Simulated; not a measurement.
# ErPt, a composed functional: a self-consistent calculation at fixed positions

Program: an electronic-structure code (development build), plane waves with its own PAW datasets. The cell is a known structure type with other elements put in, at an estimated volume. It was generated, and needn't be a real material.

## Input

Lengths are in Å, energies in eV and positions fractional. Keys for the starting density, mixing and convergence are left out.

```yaml
crystal:
  lattice:
    - [0.0, 2.71339, 2.71339]
    - [2.71339, 0.0, 2.71339]
    - [2.71339, 2.71339, 0.0]
  atoms:
    - { symbol: Er, position: [0.0, 0.0, 0.0] }
    - { symbol: Pt, position: [0.5, 0.5, 0.5] }
kpoints:
  mp_grid: { grid: [4, 4, 4], shift: [0, 0, 0] }
magnetization:
  spin_polarized: false
scf:
  occupations: { method: fermi_dirac }
hamiltonian:
  pseudopotentials: { kind: paw }
  xc: { exchange: pbe, correlation: pbe, exx: { coeff: 0.313 } }
basis:
  ecutwfc: 420
```

## Result

The hybrid ran on the mesh above. Its free energy and density were then corrected to a 6×6×6 mesh, by adding the change that a PBE run showed between the two meshes.

- Free energy: -24604.6639 eV per cell, -12302.3319 eV per atom (its zero depends on the PAW datasets)
- Valence electrons: 40
- Spin: not polarised

Electrons near each atom are the smooth valence density's integral over a sphere (radii in Å: Er 1.40, Pt 1.40). The spheres may overlap, only waves up to 11 Å⁻¹ are summed, and the values aren't ionic charges.

| Atom | Electrons |
|---|---|
| Er 1 | 20.39 |
| Pt 2 | 17.31 |

Long-wave Fourier components of the smooth valence density, as its integral over the cell times exp(-iG·r), in electrons:

| h k l | d, Å | Re | Im |
|---|---|---|---|
| 0 0 1 | 3.133 | 3.65 | 0.00 |
| 0 1 0 | 3.133 | 3.65 | 0.00 |
| 1 0 0 | 3.133 | 3.65 | 0.00 |
| 1 1 1 | 3.133 | 3.65 | 0.00 |
| 0 1 1 | 2.713 | 23.6 | 0.00 |
| 1 0 1 | 2.713 | 23.6 | 0.00 |
| 1 1 0 | 2.713 | 23.6 | 0.00 |
| 0 1 -1 | 1.919 | 15.7 | 0.00 |
| 1 0 -1 | 1.919 | 15.7 | 0.00 |
| 1 1 2 | 1.919 | 15.7 | 0.00 |
| 1 2 1 | 1.919 | 15.7 | 0.00 |
| 1 -1 0 | 1.919 | 15.7 | 0.00 |
| 2 1 1 | 1.919 | 15.7 | 0.00 |
| 0 1 2 | 1.636 | 3.68 | 0.00 |

This state isn't known to be the ground state.
